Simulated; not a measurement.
# F6TiAg, LDA: a self-consistent calculation at fixed positions

Program: an electronic-structure code (development build), plane waves with its own PAW datasets. The cell is strained, with displaced atoms. It was generated, and needn't be a real material.

## Input

Lengths are in Å, energies in eV and positions fractional. Keys for the starting density, mixing and convergence are left out.

```yaml
crystal:
  lattice:
    - [5.297208, -3.2e-05, -0.004207]
    - [-2.525688, 4.679653, 0.000305]
    - [-0.133033, -3.093153, 4.959128]
  atoms:
    - { symbol: F, position: [0.588807, 0.422125, 0.74759] }
    - { symbol: F, position: [0.430592, 0.595215, 0.309287] }
    - { symbol: Ti, position: [0.467828, 0.002651, 0.516858] }
    - { symbol: F, position: [0.251747, 0.846179, 0.704461] }
    - { symbol: F, position: [0.747416, 0.126758, 0.265334] }
    - { symbol: F, position: [0.84348, 0.131482, 0.742444] }
    - { symbol: F, position: [0.133687, 0.881212, 0.261346] }
    - { symbol: Ag, position: [0.020766, 0.004358, 0.98633] }
kpoints:
  mp_grid: { grid: [4, 5, 4], shift: [0.0, 0.0, 0.0] }
magnetization:
  spin_polarized: false
scf:
  occupations: { method: tetrahedron }
  lower_state_search: "off"
hamiltonian:
  pseudopotentials: { kind: paw }
  xc: lda
basis:
  ecutwfc: 420
```

## Result

- Free energy: -14672.9235 eV per cell, -1834.1154 eV per atom (its zero depends on the PAW datasets)
- Valence electrons: 73
- k-points at the start of the run: 42
- Spin: not polarised

Electrons near each atom are the smooth valence density's integral over a sphere (radii in Å: F 0.96, Ti 1.40, Ag 1.40). The spheres may overlap, only waves up to 11 Å⁻¹ are summed, and the values aren't ionic charges.

| Atom | Electrons |
|---|---|
| F 1 | 6.71 |
| F 2 | 6.67 |
| Ti 3 | 12.43 |
| F 4 | 6.70 |
| F 5 | 6.58 |
| F 6 | 6.64 |
| F 7 | 6.65 |
| Ag 8 | 17.73 |

Long-wave Fourier components of the smooth valence density, as the integral over the cell of the density times exp(-iG·r), in electrons:

| h k l | d, Å | Re | Im |
|---|---|---|---|
| 0 0 1 | 4.958 | 0.88 | 2.47 |
| 0 1 -1 | 4.457 | 0.62 | -2.89 |
| 1 0 0 | 4.439 | 2.88 | -2.45 |
| 1 -1 0 | 4.372 | 1.50 | -2.77 |
| 0 1 0 | 3.970 | 28.8 | 0.31 |
| 1 0 -1 | 3.963 | 27.2 | 2.18 |
| 1 -1 1 | 3.865 | 28.9 | -2.06 |
| 0 1 -2 | 2.904 | 13.0 | 3.19 |
| 1 -1 -1 | 2.898 | 14.2 | 0.33 |
| 1 0 1 | 2.896 | 17.6 | 1.39 |
| 1 1 -1 | 2.719 | 8.78 | -0.88 |
| 1 -2 1 | 2.658 | 2.18 | 1.44 |
| 2 -1 0 | 2.647 | 1.94 | -1.08 |
| 0 1 1 | 2.516 | 9.24 | -1.97 |

This state isn't known to be the ground state.
